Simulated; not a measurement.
# Cl16Ru4Br, PBE: a self-consistent calculation at fixed positions

Program: an electronic-structure code (development build), plane waves with its own PAW datasets. The cell is a crystal's, with a point defect. It was generated, and needn't be a real material. It carries a charge of -2 e.

## Input

Lengths are in Å, energies in eV and positions fractional. Keys for the starting density, mixing and convergence are left out.

```yaml
crystal:
  lattice:
    - [0.495646, 3.501058, 6.300585]
    - [6.089215, -3.525221, -0.051288]
    - [5.566522, 7.027107, -6.376747]
  atoms:
    - { symbol: Cl, position: [0.124671, 0.179802, 0.013067] }
    - { symbol: Cl, position: [0.656558, 0.654791, 0.548459] }
    - { symbol: Cl, position: [0.307355, 0.312803, 0.463432] }
    - { symbol: Cl, position: [0.891725, 0.803837, 0.005714] }
    - { symbol: Cl, position: [0.002084, 0.557953, 0.23654] }
    - { symbol: Cl, position: [0.555917, 0.016813, 0.729149] }
    - { symbol: Cl, position: [0.458801, 0.976698, 0.258196] }
    - { symbol: Cl, position: [0.914193, 0.496783, 0.747379] }
    - { symbol: Cl, position: [0.306534, 0.733231, 0.001828] }
    - { symbol: Cl, position: [0.784581, 0.26698, 0.491547] }
    - { symbol: Cl, position: [0.476499, 0.479213, 0.769765] }
    - { symbol: Cl, position: [0.974582, 0.974168, 0.276359] }
    - { symbol: Cl, position: [0.237776, 0.727377, 0.500606] }
    - { symbol: Cl, position: [0.727767, 0.237335, 0.014126] }
    - { symbol: Cl, position: [0.032684, 0.001177, 0.725493] }
    - { symbol: Cl, position: [0.524401, 0.505562, 0.216551] }
    - { symbol: Ru, position: [0.121936, 0.852133, 0.140963] }
    - { symbol: Ru, position: [0.625021, 0.3388, 0.61154] }
    - { symbol: Ru, position: [0.325956, 0.637501, 0.363659] }
    - { symbol: Ru, position: [0.840025, 0.157074, 0.839386] }
    - { symbol: Br, position: [0.192459, 0.285989, 0.241191] }
kpoints:
  mp_grid: { grid: [3, 3, 2], shift: [0.5, 0.5, 0.0] }
magnetization:
  spin_polarized: false
scf:
  occupations: { method: fermi_dirac }
  lower_state_search: "off"
hamiltonian:
  pseudopotentials: { kind: paw }
  xc: pbe
total_charge: -2
basis:
  ecutwfc: 420
```

## Result

- Free energy: -43561.6520 eV per cell, -2074.3644 eV per atom (its zero depends on the PAW datasets)
- Energy extrapolated to zero smearing: -43561.2306 eV per cell
- Valence electrons: 185
- k-points at the start of the run: 10
- Spin: not polarised

Electrons near each atom are the smooth valence density's integral over a sphere (radii in Å: Cl 1.28, Ru 1.40, Br 1.40). The spheres may overlap, only waves up to 11 Å⁻¹ are summed, and the values aren't ionic charges.

| Atom | Electrons |
|---|---|
| Cl 1 | 6.20 |
| Cl 2 | 6.27 |
| Cl 3 | 6.25 |
| Cl 4 | 6.44 |
| Cl 5 | 6.30 |
| Cl 6 | 6.24 |
| Cl 7 | 6.17 |
| Cl 8 | 6.15 |
| Cl 9 | 6.15 |
| Cl 10 | 6.44 |
| Cl 11 | 6.16 |
| Cl 12 | 6.25 |
| Cl 13 | 6.63 |
| Cl 14 | 6.18 |
| Cl 15 | 6.14 |
| Cl 16 | 6.13 |
| Ru 17 | 15.43 |
| Ru 18 | 15.35 |
| Ru 19 | 15.38 |
| Ru 20 | 14.88 |
| Br 21 | 6.10 |

Long-wave Fourier components of the smooth valence density, as the integral over the cell of the density times exp(-iG·r), in electrons:

| h k l | d, Å | Re | Im |
|---|---|---|---|
| 0 0 1 | 10.809 | -3.58 | -8.12 |
| 1 0 0 | 7.022 | 5.12 | -3.46 |
| 0 1 0 | 6.878 | -4.34 | -5.07 |
| 1 0 -1 | 6.311 | 72.4 | 7.43 |
| 0 1 1 | 6.068 | 57.0 | 5.73 |
| 0 1 -1 | 5.569 | -3.94 | 1.45 |
| 1 0 1 | 5.541 | -13.6 | -5.41 |
| 1 -1 0 | 5.405 | -10.1 | -2.30 |
| 0 0 2 | 5.404 | -13.5 | -7.01 |
| 1 -1 -1 | 5.233 | 2.87 | 4.11 |
| 1 0 -2 | 4.610 | -10.5 | 0.00 |
| 1 1 0 | 4.535 | 57.0 | 5.80 |
| 1 -1 1 | 4.515 | 1.35 | -3.94 |
| 0 1 2 | 4.459 | -2.48 | -0.05 |

This state isn't known to be the ground state.
